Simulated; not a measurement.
# Pb2Pd2O4, PBE: a self-consistent calculation at fixed positions

Program: an electronic-structure code (development build), plane waves with its own PAW datasets. The cell matches entry 2002191 of the Crystallography Open Database, at 1.034 times its volume per atom.

## Input

Lengths are in Å, energies in eV and positions fractional. Keys for the starting density, mixing and convergence are left out.

```yaml
crystal:
  lattice:
    - [0.0, 0.0, 4.711805]
    - [4.782583, -2.761866, 2.355902]
    - [4.782583, 2.761866, -2.355902]
  atoms:
    - { symbol: Pb, position: [0.0247, 0.75, 0.25] }
    - { symbol: Pb, position: [0.9753, 0.25, 0.75] }
    - { symbol: Pd, position: [0.5, 0.0, 0.5] }
    - { symbol: Pd, position: [0.5, 0.5, 0.0] }
    - { symbol: O, position: [0.0, 0.354, 0.354] }
    - { symbol: O, position: [0.5, 0.146, 0.146] }
    - { symbol: O, position: [0.0, 0.646, 0.646] }
    - { symbol: O, position: [0.5, 0.854, 0.854] }
kpoints:
  mp_grid: { grid: [5, 4, 4], shift: [0.0, 0.0, 0.0] }
magnetization:
  spin_polarized: false
scf:
  occupations: { method: gaussian, width: 0.0796 }
  lower_state_search: "off"
hamiltonian:
  pseudopotentials: { kind: paw }
  xc: pbe
basis:
  ecutwfc: 420
```

## Result

- Free energy: -40024.6962 eV per cell, -5003.0870 eV per atom (its zero depends on the PAW datasets)
- Energy extrapolated to zero smearing: -40024.6961 eV per cell
- Valence electrons: 88
- k-points at the start of the run: 27
- Spin: not polarised

Electrons near each atom are the smooth valence density's integral over a sphere (radii in Å: Pb 1.40, Pd 1.40, O 0.95). The spheres may overlap, only waves up to 11 Å⁻¹ are summed, and the values aren't ionic charges.

| Atom | Electrons |
|---|---|
| Pb 1 | 11.96 |
| Pb 2 | 11.96 |
| Pd 3 | 17.40 |
| Pd 4 | 17.40 |
| O 5 | 5.61 |
| O 6 | 5.61 |
| O 7 | 5.61 |
| O 8 | 5.61 |

Long-wave Fourier components of the smooth valence density, as the integral over the cell of the density times exp(-iG·r), in electrons:

| h k l | d, Å | Re | Im |
|---|---|---|---|
| 0 1 1 | 4.783 | -14.4 | 0.00 |
| 1 1 0 | 4.227 | -9.44 | 0.00 |
| 1 0 -1 | 4.227 | -9.44 | 0.00 |
| 1 0 0 | 3.585 | -8.81 | 0.00 |
| 1 1 -1 | 3.585 | 8.81 | 0.00 |
| 1 1 1 | 2.868 | 36.4 | 0.00 |
| 1 2 0 | 2.868 | -36.4 | 0.00 |
| 1 -1 -1 | 2.868 | 36.4 | 0.00 |
| 1 0 -2 | 2.868 | -36.4 | 0.00 |
| 0 1 -1 | 2.762 | -18.6 | 0.00 |
| 1 2 1 | 2.641 | 16.8 | 0.00 |
| 1 -1 -2 | 2.641 | 16.8 | 0.00 |
| 0 2 0 | 2.392 | 3.56 | 0.00 |
| 0 0 2 | 2.392 | 3.56 | 0.00 |

This state isn't known to be the ground state.
